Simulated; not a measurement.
# Cd2Si2Li4S8, a composed functional: a self-consistent calculation at fixed positions

Program: an electronic-structure code (development build), plane waves with its own PAW datasets. The cell is a known structure type with other elements put in, at an estimated volume. It was generated, and needn't be a real material.

## Input

Lengths are in Å, energies in eV and positions fractional. Keys for the starting density, mixing and convergence are left out.

```yaml
crystal:
  lattice:
    - [7.656579, 0.0, 0.0]
    - [0.0, 6.77825, 0.0]
    - [0.0, 0.0, 6.302274]
  atoms:
    - { symbol: Cd, position: [0.0, 0.85255, 0.37172] }
    - { symbol: Cd, position: [0.5, 0.14745, 0.87172] }
    - { symbol: Si, position: [0.5, 0.82613, 0.37507] }
    - { symbol: Si, position: [0.0, 0.17387, 0.87507] }
    - { symbol: Li, position: [0.7546, 0.6689, 0.877] }
    - { symbol: Li, position: [0.7454, 0.3311, 0.377] }
    - { symbol: Li, position: [0.2454, 0.6689, 0.877] }
    - { symbol: Li, position: [0.2546, 0.3311, 0.377] }
    - { symbol: S, position: [0.0, 0.86589, 0.77174] }
    - { symbol: S, position: [0.5, 0.13411, 0.27174] }
    - { symbol: S, position: [0.72929, 0.66872, 0.25376] }
    - { symbol: S, position: [0.77071, 0.33128, 0.75376] }
    - { symbol: S, position: [0.27071, 0.66872, 0.25376] }
    - { symbol: S, position: [0.22929, 0.33128, 0.75376] }
    - { symbol: S, position: [0.5, 0.80719, 0.72108] }
    - { symbol: S, position: [0.0, 0.19281, 0.22108] }
kpoints:
  mp_grid: { grid: [3, 3, 3], shift: [0.5, 0.5, 0.0] }
magnetization:
  spin_polarized: false
scf:
  occupations: { method: fermi_dirac }
  lower_state_search: "off"
hamiltonian:
  pseudopotentials: { kind: paw }
  xc: { exchange: r2scan, correlation: pbe }
basis:
  ecutwfc: 500
```

## Result

- Free energy: -25900.4504 eV per cell, -1618.7781 eV per atom (its zero depends on the PAW datasets)
- Energy extrapolated to zero smearing: -25900.4504 eV per cell
- Valence electrons: 108
- k-points at the start of the run: 8
- Spin: not polarised

Electrons near each atom are the smooth valence density's integral over a sphere (radii in Å: Cd 1.40, Si 1.40, Li 1.40, S 1.32). The spheres may overlap, only waves up to 11 Å⁻¹ are summed, and the values aren't ionic charges.

| Atom | Electrons |
|---|---|
| Cd 1 | 18.74 |
| Cd 2 | 18.74 |
| Si 3 | 3.74 |
| Si 4 | 3.74 |
| Li 5 | 2.95 |
| Li 6 | 2.95 |
| Li 7 | 2.95 |
| Li 8 | 2.95 |
| S 9 | 5.49 |
| S 10 | 5.49 |
| S 11 | 5.48 |
| S 12 | 5.48 |
| S 13 | 5.48 |
| S 14 | 5.48 |
| S 15 | 5.50 |
| S 16 | 5.50 |

Long-wave Fourier components of the smooth valence density, as its integral over the cell times exp(-iG·r), in electrons:

| h k l | d, Å | Re | Im |
|---|---|---|---|
| 0 1 0 | 6.778 | 20.0 | 0.00 |
| 1 1 0 | 5.075 | 0.00 | 19.4 |
| 1 -1 0 | 5.075 | 0.00 | -19.4 |
| 1 0 1 | 4.866 | -17.0 | -18.5 |
| 1 0 -1 | 4.866 | -17.0 | 18.5 |
| 0 1 1 | 4.615 | 16.8 | -16.2 |
| 0 1 -1 | 4.615 | -16.8 | -16.2 |
| 1 1 1 | 3.953 | -10.7 | -11.1 |
| 1 1 -1 | 3.953 | -10.7 | 11.1 |
| 1 -1 1 | 3.953 | -10.7 | -11.1 |
| 1 -1 -1 | 3.953 | -10.7 | 11.1 |
| 2 0 0 | 3.828 | 25.7 | 0.00 |
| 0 2 0 | 3.389 | -26.0 | 0.00 |
| 2 1 0 | 3.333 | 34.5 | 0.00 |

This state isn't known to be the ground state.
